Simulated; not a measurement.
# Ce2Zn6Ga3, PBE: a self-consistent calculation at fixed positions

Program: an electronic-structure code (development build), plane waves with its own PAW datasets. The cell is a slab in vacuum. It was generated, and needn't be a real material.

## Input

Lengths are in Å, energies in eV and positions fractional. Keys for the starting density, mixing and convergence are left out.

```yaml
crystal:
  lattice:
    - [4.325861, 0.0, 0.0]
    - [0.534628, 12.978258, 0.0]
    - [0.0, 0.0, 15.537023]
  atoms:
    - { symbol: Ce, position: [0.022108, 0.607204, 0.131284] }
    - { symbol: Ce, position: [0.997244, 0.934242, 0.129526] }
    - { symbol: Zn, position: [0.486189, 0.76187, 0.021062] }
    - { symbol: Zn, position: [0.5184, 0.39742, 0.056011] }
    - { symbol: Zn, position: [0.545281, 0.12155, 0.05794] }
    - { symbol: Ga, position: [0.539785, 0.764757, 0.187803] }
    - { symbol: Ga, position: [0.530911, 0.079872, 0.225658] }
    - { symbol: Ga, position: [0.490005, 0.464913, 0.240308] }
    - { symbol: Zn, position: [0.011756, 0.245549, 0.037577] }
    - { symbol: Zn, position: [0.99133, 0.176677, 0.181665] }
    - { symbol: Zn, position: [0.98991, 0.363937, 0.175665] }
kpoints:
  mp_grid: { grid: [4, 2, 1], shift: [0.5, 0.5, 0.0] }
magnetization:
  spin_polarized: false
scf:
  occupations: { method: fermi_dirac }
  lower_state_search: "off"
hamiltonian:
  pseudopotentials: { kind: paw }
  xc: pbe
basis:
  ecutwfc: 420
```

## Result

- Free energy: -44409.5769 eV per cell, -4037.2343 eV per atom (its zero depends on the PAW datasets)
- Energy extrapolated to zero smearing: -44409.1589 eV per cell
- Valence electrons: 135
- k-points at the start of the run: 4
- Spin: not polarised

Electrons near each atom are the smooth valence density's integral over a sphere (radii in Å: Ce 1.40, Zn 1.40, Ga 1.40). The spheres may overlap, only waves up to 11 Å⁻¹ are summed, and the values aren't ionic charges.

| Atom | Electrons |
|---|---|
| Ce 1 | 9.25 |
| Ce 2 | 9.26 |
| Zn 3 | 10.98 |
| Zn 4 | 10.92 |
| Zn 5 | 11.07 |
| Ga 6 | 11.89 |
| Ga 7 | 11.88 |
| Ga 8 | 11.71 |
| Zn 9 | 11.12 |
| Zn 10 | 11.33 |
| Zn 11 | 11.22 |

Long-wave Fourier components of the smooth valence density, as its integral over the cell times exp(-iG·r), in electrons:

| h k l | d, Å | Re | Im |
|---|---|---|---|
| 0 0 1 | 15.537 | 78.7 | -87.8 |
| 0 1 0 | 12.978 | -0.73 | -19.2 |
| 0 1 1 | 9.960 | -11.1 | -9.44 |
| 0 1 -1 | 9.960 | 14.0 | -12.2 |
| 0 0 2 | 7.769 | -9.98 | -74.3 |
| 0 1 2 | 6.666 | -7.23 | -1.33 |
| 0 1 -2 | 6.666 | 11.8 | 1.95 |
| 0 2 0 | 6.489 | -12.6 | -2.33 |
| 0 2 1 | 5.988 | -21.3 | -1.90 |
| 0 2 -1 | 5.988 | -15.5 | 2.05 |
| 0 0 3 | 5.179 | -23.6 | -9.60 |
| 0 2 2 | 4.980 | -21.0 | 11.7 |
| 0 2 -2 | 4.980 | -19.0 | -5.37 |
| 0 1 3 | 4.810 | -3.91 | -4.14 |

This state isn't known to be the ground state.
